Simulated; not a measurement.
# Li2PbSiS4, a composed functional: a self-consistent calculation at fixed positions

Program: an electronic-structure code (development build), plane waves with its own PAW datasets. The cell is strained, with displaced atoms. It was generated, and needn't be a real material.

## Input

Lengths are in Å, energies in eV and positions fractional. Keys for the starting density, mixing and convergence are left out.

```yaml
crystal:
  lattice:
    - [-3.149283, 3.263004, 3.831288]
    - [3.278303, -3.195396, 3.882604]
    - [3.217546, 3.26366, -3.774797]
  atoms:
    - { symbol: Li, position: [0.721481, 0.263744, 0.503493] }
    - { symbol: Li, position: [0.251021, 0.714846, 0.498839] }
    - { symbol: Pb, position: [0.545611, 0.529596, 0.056574] }
    - { symbol: Si, position: [0.00172, 0.036278, 0.021756] }
    - { symbol: S, position: [0.344775, 0.296656, 0.332445] }
    - { symbol: S, position: [0.650216, 0.033157, 0.002286] }
    - { symbol: S, position: [0.970085, 0.966604, 0.63423] }
    - { symbol: S, position: [0.028781, 0.644579, 0.980686] }
kpoints:
  mp_grid: { grid: [4, 4, 4], shift: [0.0, 0.5, 0.0] }
magnetization:
  spin_polarized: false
scf:
  occupations: { method: cold, width: 0.0906 }
  lower_state_search: "off"
hamiltonian:
  pseudopotentials: { kind: paw }
  xc: { exchange: rpbe, correlation: lda }
total_charge: 1
basis:
  ecutwfc: 420
```

## Result

- Free energy: -16788.8428 eV per cell, -2098.6053 eV per atom (its zero depends on the PAW datasets)
- Energy extrapolated to zero smearing: -16788.8436 eV per cell
- Valence electrons: 47
- k-points at the start of the run: 32
- Spin: not polarised

Electrons near each atom are the smooth valence density's integral over a sphere (radii in Å: Li 1.40, Pb 1.40, Si 1.40, S 1.32). The spheres may overlap, only waves up to 11 Å⁻¹ are summed, and the values aren't ionic charges.

| Atom | Electrons |
|---|---|
| Li 1 | 2.93 |
| Li 2 | 2.56 |
| Pb 3 | 11.73 |
| Si 4 | 4.44 |
| S 5 | 5.66 |
| S 6 | 5.47 |
| S 7 | 5.40 |
| S 8 | 5.28 |

Long-wave Fourier components of the smooth valence density, as its integral over the cell times exp(-iG·r), in electrons:

| h k l | d, Å | Re | Im |
|---|---|---|---|
| 0 1 0 | 5.049 | -4.05 | 0.58 |
| 1 0 0 | 5.023 | -4.56 | 2.90 |
| 0 1 -1 | 4.940 | -3.17 | -1.83 |
| 1 0 -1 | 4.887 | -3.90 | -2.33 |
| 0 0 1 | 4.650 | 10.9 | -3.91 |
| 1 -1 0 | 4.556 | 9.90 | -1.98 |
| 1 1 -1 | 3.855 | 1.22 | -2.04 |
| 1 -1 1 | 3.262 | 3.73 | -3.37 |
| 1 -1 -1 | 3.246 | 5.12 | 3.57 |
| 1 1 0 | 3.021 | 9.74 | 5.02 |
| 0 2 -1 | 2.959 | 12.4 | -8.61 |
| 2 0 -1 | 2.926 | 10.6 | -8.98 |
| 1 1 -2 | 2.917 | 11.2 | 9.74 |
| 1 0 1 | 2.775 | -6.47 | 9.39 |

This state isn't known to be the ground state.
